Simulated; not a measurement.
# Br4Se4, r2SCAN: a self-consistent calculation at fixed positions

Program: an electronic-structure code (development build), plane waves with its own PAW datasets. The cell is disordered. It was generated, and needn't be a real material.

## Input

Lengths are in Å, energies in eV and positions fractional. Keys for the starting density, mixing and convergence are left out.

```yaml
crystal:
  lattice:
    - [5.680449, 0.550715, -0.506905]
    - [0.870513, 6.332099, -0.584282]
    - [-0.858956, -0.618286, 7.266652]
  atoms:
    - { symbol: Br, position: [0.587051, 0.475068, 0.314124] }
    - { symbol: Br, position: [0.809332, 0.46089, 0.951068] }
    - { symbol: Br, position: [0.811885, 0.900273, 0.242873] }
    - { symbol: Br, position: [0.575942, 0.820759, 0.687052] }
    - { symbol: Se, position: [0.249206, 0.687455, 0.959825] }
    - { symbol: Se, position: [0.388743, 0.31614, 0.627795] }
    - { symbol: Se, position: [0.015425, 0.040582, 0.67867] }
    - { symbol: Se, position: [0.214951, 0.152252, 0.198395] }
kpoints:
  mp_grid: { grid: [4, 3, 3], shift: [0.0, 0.0, 0.0] }
magnetization:
  spin_polarized: false
scf:
  occupations: { method: fermi_dirac }
  lower_state_search: "off"
hamiltonian:
  pseudopotentials: { kind: paw }
  xc: r2scan
basis:
  ecutwfc: 500
```

## Result

- Free energy: -33077.4147 eV per cell, -4134.6768 eV per atom (its zero depends on the PAW datasets)
- Energy extrapolated to zero smearing: -33077.2465 eV per cell
- Valence electrons: 92
- k-points at the start of the run: 19
- Spin: not polarised

Electrons near each atom are the smooth valence density's integral over a sphere (radii in Å: Br 1.40, Se 1.40). The spheres may overlap, only waves up to 11 Å⁻¹ are summed, and the values aren't ionic charges.

| Atom | Electrons |
|---|---|
| Br 1 | 5.85 |
| Br 2 | 5.83 |
| Br 3 | 5.84 |
| Br 4 | 5.86 |
| Se 5 | 14.45 |
| Se 6 | 14.46 |
| Se 7 | 14.42 |
| Se 8 | 14.44 |

Long-wave Fourier components of the smooth valence density, as its integral over the cell times exp(-iG·r), in electrons:

| h k l | d, Å | Re | Im |
|---|---|---|---|
| 0 0 1 | 7.100 | 3.59 | 9.35 |
| 0 1 0 | 6.168 | 6.83 | -8.97 |
| 1 0 0 | 5.480 | 0.94 | -22.6 |
| 0 1 -1 | 5.035 | -4.50 | 16.0 |
| 1 0 -1 | 4.759 | 5.64 | -8.25 |
| 1 1 0 | 4.592 | 10.8 | -1.25 |
| 1 1 -1 | 4.403 | 13.7 | -20.4 |
| 0 1 1 | 4.352 | -10.2 | 15.7 |
| 1 0 1 | 4.012 | 7.94 | -7.07 |
| 1 -1 0 | 3.733 | 26.8 | -3.17 |
| 0 0 2 | 3.550 | -12.7 | -20.6 |
| 1 1 1 | 3.473 | -3.75 | 6.44 |
| 1 -1 -1 | 3.347 | -16.0 | 3.32 |
| 0 1 -2 | 3.292 | 0.62 | 29.9 |

This state isn't known to be the ground state.
